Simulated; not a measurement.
# Rb3Au3Hf2, r2SCAN: a self-consistent calculation at fixed positions

Program: an electronic-structure code (development build), plane waves with its own PAW datasets. The cell is a known structure type with other elements put in, at an estimated volume. It was generated, and needn't be a real material.

## Input

Lengths are in Å, energies in eV and positions fractional. Keys for the starting density, mixing and convergence are left out.

```yaml
crystal:
  lattice:
    - [3.173366, 5.49643, 0.0]
    - [-3.173366, 5.49643, 0.0]
    - [-3.173366, 1.83214, 7.121973]
  atoms:
    - { symbol: Rb, position: [0.5, 0.0, 0.5] }
    - { symbol: Rb, position: [0.0813, 0.8374, 0.2439] }
    - { symbol: Rb, position: [0.9187, 0.1626, 0.7561] }
    - { symbol: Au, position: [0.5, 0.5, 0.0] }
    - { symbol: Au, position: [0.0, 0.5, 0.0] }
    - { symbol: Au, position: [0.5, 0.0, 0.0] }
    - { symbol: Hf, position: [0.2471, 0.5058, 0.7413] }
    - { symbol: Hf, position: [0.7529, 0.4942, 0.2587] }
kpoints:
  mp_grid: { grid: [4, 4, 3], shift: [0.0, 0.0, 0.5] }
magnetization:
  spin_polarized: false
scf:
  occupations: { method: gaussian, width: 0.0353 }
  lower_state_search: "off"
hamiltonian:
  pseudopotentials: { kind: paw }
  xc: r2scan
basis:
  ecutwfc: 500
```

## Result

- Free energy: -80786.2371 eV per cell, -10098.2796 eV per atom (its zero depends on the PAW datasets)
- Energy extrapolated to zero smearing: -80786.2307 eV per cell
- Valence electrons: 136
- k-points at the start of the run: 17
- Spin: not polarised

Electrons near each atom are the smooth valence density's integral over a sphere (radii in Å: Rb 1.40, Au 1.40, Hf 1.40). The spheres may overlap, only waves up to 11 Å⁻¹ are summed, and the values aren't ionic charges.

| Atom | Electrons |
|---|---|
| Rb 1 | 7.47 |
| Rb 2 | 7.52 |
| Rb 3 | 7.52 |
| Au 4 | 17.96 |
| Au 5 | 17.96 |
| Au 6 | 17.96 |
| Hf 7 | 23.99 |
| Hf 8 | 23.99 |

Long-wave Fourier components of the smooth valence density, as its integral over the cell times exp(-iG·r), in electrons:

| h k l | d, Å | Re | Im |
|---|---|---|---|
| 0 0 1 | 7.122 | 42.7 | 0.00 |
| 1 0 0 | 5.323 | -10.4 | 0.00 |
| 1 1 0 | 5.323 | -10.4 | 0.00 |
| 0 1 1 | 5.323 | -10.4 | 0.00 |
| 1 0 -1 | 4.888 | -46.1 | 0.00 |
| 1 1 1 | 4.888 | -46.1 | 0.00 |
| 0 1 0 | 4.888 | -46.1 | 0.00 |
| 0 1 2 | 3.831 | 25.9 | 0.00 |
| 1 0 1 | 3.831 | 25.9 | 0.00 |
| 1 1 -1 | 3.831 | 25.9 | 0.00 |
| 0 0 2 | 3.561 | -2.75 | 0.00 |
| 1 0 -2 | 3.374 | -22.2 | 0.00 |
| 1 1 2 | 3.374 | -22.2 | 0.00 |
| 0 1 -1 | 3.374 | -22.2 | 0.00 |

This state isn't known to be the ground state.
